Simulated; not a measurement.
# Ni2Rh2Li2, r2SCAN: a self-consistent calculation at fixed positions

Program: an electronic-structure code (development build), plane waves with its own PAW datasets. The cell is a known structure type with other elements put in, at an estimated volume. It was generated, and needn't be a real material.

## Input

Lengths are in Å, energies in eV and positions fractional. Keys for the starting density, mixing and convergence are left out.

```yaml
crystal:
  lattice:
    - [3.333183, 0.0, 0.0]
    - [0.0, 3.333183, 0.0]
    - [0.0, 0.0, 5.781568]
  atoms:
    - { symbol: Ni, position: [0.75, 0.25, 0.0] }
    - { symbol: Ni, position: [0.25, 0.75, 0.0] }
    - { symbol: Rh, position: [0.25, 0.25, 0.3604] }
    - { symbol: Rh, position: [0.75, 0.75, 0.6396] }
    - { symbol: Li, position: [0.25, 0.25, 0.7508] }
    - { symbol: Li, position: [0.75, 0.75, 0.2492] }
kpoints:
  mp_grid: { grid: [5, 5, 3], shift: [0.0, 0.0, 0.5] }
magnetization:
  spin_polarized: false
scf:
  occupations: { method: fermi_dirac, width: 0.0303 }
  lower_state_search: "off"
hamiltonian:
  pseudopotentials: { kind: paw }
  xc: r2scan
basis:
  ecutwfc: 500
```

## Result

- Free energy: -24929.2835 eV per cell, -4154.8806 eV per atom (its zero depends on the PAW datasets)
- Energy extrapolated to zero smearing: -24929.2725 eV per cell
- Valence electrons: 76
- k-points at the start of the run: 12
- Spin: not polarised

Electrons near each atom are the smooth valence density's integral over a sphere (radii in Å: Ni 1.38, Rh 1.40, Li 1.40). The spheres may overlap, only waves up to 11 Å⁻¹ are summed, and the values aren't ionic charges.

| Atom | Electrons |
|---|---|
| Ni 1 | 17.99 |
| Ni 2 | 17.99 |
| Rh 3 | 16.25 |
| Rh 4 | 16.25 |
| Li 5 | 4.31 |
| Li 6 | 4.31 |

Long-wave Fourier components of the smooth valence density, as its integral over the cell times exp(-iG·r), in electrons:

| h k l | d, Å | Re | Im |
|---|---|---|---|
| 0 0 1 | 5.782 | 14.1 | 0.00 |
| 0 0 2 | 2.891 | 19.2 | 0.00 |
| 0 1 1 | 2.888 | -12.2 | 0.00 |
| 0 1 -1 | 2.888 | 12.2 | 0.00 |
| 1 0 1 | 2.888 | -12.2 | 0.00 |
| 1 0 -1 | 2.888 | 12.2 | 0.00 |
| 1 1 0 | 2.357 | 3.71 | 0.00 |
| 1 -1 0 | 2.357 | -3.71 | 0.00 |
| 0 1 2 | 2.184 | 14.9 | 0.00 |
| 0 1 -2 | 2.184 | -14.9 | 0.00 |
| 1 0 2 | 2.184 | 14.9 | 0.00 |
| 1 0 -2 | 2.184 | -14.9 | 0.00 |
| 1 1 1 | 2.183 | 32.1 | 0.00 |
| 1 1 -1 | 2.183 | 32.1 | 0.00 |

This state isn't known to be the ground state.
